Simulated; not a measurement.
# AgAs2K4, PBE: a self-consistent calculation at fixed positions

Program: an electronic-structure code (development build), plane waves with its own PAW datasets. The cell is a known structure type with other elements put in, then strained and with its atoms displaced. It was generated, and needn't be a real material.

## Input

Lengths are in Å, energies in eV and positions fractional. Keys for the starting density, mixing and convergence are left out.

```yaml
crystal:
  lattice:
    - [2.832126, 4.918726, -0.099965]
    - [-2.984668, 5.006797, -0.156747]
    - [-2.842861, 1.460857, 9.305424]
  atoms:
    - { symbol: Ag, position: [0.998884, 0.990475, 0.998209] }
    - { symbol: As, position: [0.096655, 0.811751, 0.272769] }
    - { symbol: As, position: [0.896856, 0.155162, 0.732802] }
    - { symbol: K, position: [0.368777, 0.225593, 0.15988] }
    - { symbol: K, position: [0.609614, 0.801463, 0.838419] }
    - { symbol: K, position: [0.195317, 0.581383, 0.622964] }
    - { symbol: K, position: [0.749884, 0.457061, 0.357389] }
kpoints:
  mp_grid: { grid: [4, 4, 2], shift: [0.0, 0.0, 0.5] }
magnetization:
  spin_polarized: false
scf:
  occupations: { method: fermi_dirac }
  lower_state_search: "off"
hamiltonian:
  pseudopotentials: { kind: paw }
  xc: pbe
basis:
  ecutwfc: 420
```

## Result

- Free energy: -23456.1924 eV per cell, -3350.8846 eV per atom (its zero depends on the PAW datasets)
- Energy extrapolated to zero smearing: -23456.1038 eV per cell
- Valence electrons: 85
- k-points at the start of the run: 16
- Spin: not polarised

Electrons near each atom are the smooth valence density's integral over a sphere (radii in Å: Ag 1.40, As 1.40, K 1.40). The spheres may overlap, only waves up to 11 Å⁻¹ are summed, and the values aren't ionic charges.

| Atom | Electrons |
|---|---|
| Ag 1 | 18.07 |
| As 2 | 13.93 |
| As 3 | 13.94 |
| K 4 | 7.82 |
| K 5 | 7.83 |
| K 6 | 7.83 |
| K 7 | 7.84 |

Long-wave Fourier components of the smooth valence density, as its integral over the cell times exp(-iG·r), in electrons:

| h k l | d, Å | Re | Im |
|---|---|---|---|
| 0 0 1 | 9.366 | 12.2 | -0.37 |
| 0 1 1 | 4.964 | 32.3 | 3.47 |
| 1 1 0 | 4.924 | 30.7 | 4.33 |
| 1 0 0 | 4.868 | 29.3 | 0.24 |
| 0 1 0 | 4.844 | 18.8 | 3.48 |
| 1 0 -1 | 4.684 | 19.4 | -0.68 |
| 0 0 2 | 4.683 | -16.0 | 1.01 |
| 1 1 1 | 4.601 | 12.4 | 0.77 |
| 1 1 -1 | 4.150 | -2.12 | -0.84 |
| 0 1 2 | 4.037 | -7.53 | 1.02 |
| 1 0 1 | 4.029 | -5.98 | 1.12 |
| 0 1 -1 | 3.850 | 15.3 | -4.93 |
| 1 0 -2 | 3.733 | 15.7 | -0.21 |
| 1 1 2 | 3.627 | 13.1 | 1.17 |

This state isn't known to be the ground state.
